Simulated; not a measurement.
# O9C3Ca2Na2, r2SCAN: a self-consistent calculation at fixed positions

Program: an electronic-structure code (development build), plane waves with its own PAW datasets. The cell matches entry 7236867 of the Crystallography Open Database, at 1.027 times its volume per atom.

## Input

Lengths are in Å, energies in eV and positions fractional. Keys for the starting density, mixing and convergence are left out.

```yaml
crystal:
  lattice:
    - [-5.016664, 0.0, 0.0]
    - [0.0, -5.583712, 3.595561]
    - [0.0, 5.583712, 3.595561]
  atoms:
    - { symbol: O, position: [0.5, 0.879, 0.2752] }
    - { symbol: O, position: [0.5, 0.2752, 0.879] }
    - { symbol: O, position: [0.2747, 0.87226, 0.56374] }
    - { symbol: O, position: [0.7253, 0.56374, 0.87226] }
    - { symbol: O, position: [0.7253, 0.87226, 0.56374] }
    - { symbol: O, position: [0.2747, 0.56374, 0.87226] }
    - { symbol: C, position: [0.5, 0.8768, 0.4672] }
    - { symbol: C, position: [0.5, 0.4672, 0.8768] }
    - { symbol: O, position: [0.0, 0.0437, 0.0437] }
    - { symbol: O, position: [0.0, 0.2116, 0.4142] }
    - { symbol: O, position: [0.0, 0.4142, 0.2116] }
    - { symbol: C, position: [0.0, 0.2273, 0.2273] }
    - { symbol: Ca, position: [0.0, 0.21475, 0.78111] }
    - { symbol: Ca, position: [0.0, 0.78111, 0.21475] }
    - { symbol: Na, position: [0.5, 0.9293, 0.9293] }
    - { symbol: Na, position: [0.0, 0.6154, 0.6154] }
kpoints:
  mp_grid: { grid: [4, 3, 3], shift: [0.0, 0.5, 0.5] }
magnetization:
  spin_polarized: false
scf:
  occupations: { method: fermi_dirac }
  lower_state_search: "off"
hamiltonian:
  pseudopotentials: { kind: paw }
  xc: r2scan
basis:
  ecutwfc: 500
```

## Result

- Free energy: -12505.1618 eV per cell, -781.5726 eV per atom (its zero depends on the PAW datasets)
- Energy extrapolated to zero smearing: -12505.1618 eV per cell
- Valence electrons: 104
- k-points at the start of the run: 12
- Spin: not polarised

Electrons near each atom are the smooth valence density's integral over a sphere (radii in Å: O 0.95, C 1.06, Ca 1.40, Na 1.40). The spheres may overlap, only waves up to 11 Å⁻¹ are summed, and the values aren't ionic charges.

| Atom | Electrons |
|---|---|
| O 1 | 5.98 |
| O 2 | 5.98 |
| O 3 | 5.98 |
| O 4 | 5.98 |
| O 5 | 5.98 |
| O 6 | 5.98 |
| C 7 | 5.84 |
| C 8 | 5.84 |
| O 9 | 5.96 |
| O 10 | 5.98 |
| O 11 | 5.98 |
| C 12 | 5.82 |
| Ca 13 | 8.41 |
| Ca 14 | 8.41 |
| Na 15 | 8.27 |
| Na 16 | 8.42 |

Long-wave Fourier components of the smooth valence density, as its integral over the cell times exp(-iG·r), in electrons:

| h k l | d, Å | Re | Im |
|---|---|---|---|
| 0 0 1 | 6.046 | 6.87 | 8.27 |
| 0 1 0 | 6.046 | 6.87 | 8.27 |
| 0 1 -1 | 5.584 | -8.95 | 0.00 |
| 1 0 0 | 5.017 | 14.5 | 0.00 |
| 1 0 1 | 3.861 | -9.08 | -11.2 |
| 1 0 -1 | 3.861 | -9.08 | 11.2 |
| 1 1 0 | 3.861 | -9.08 | -11.2 |
| 1 -1 0 | 3.861 | -9.08 | 11.2 |
| 1 1 -1 | 3.732 | 11.7 | 0.00 |
| 1 -1 1 | 3.732 | 11.7 | 0.00 |
| 0 1 1 | 3.596 | -2.22 | -17.4 |
| 0 1 -2 | 3.306 | -1.76 | 10.4 |
| 0 2 -1 | 3.306 | -1.76 | -10.4 |
| 0 0 2 | 3.023 | -1.37 | 8.66 |

This state isn't known to be the ground state.
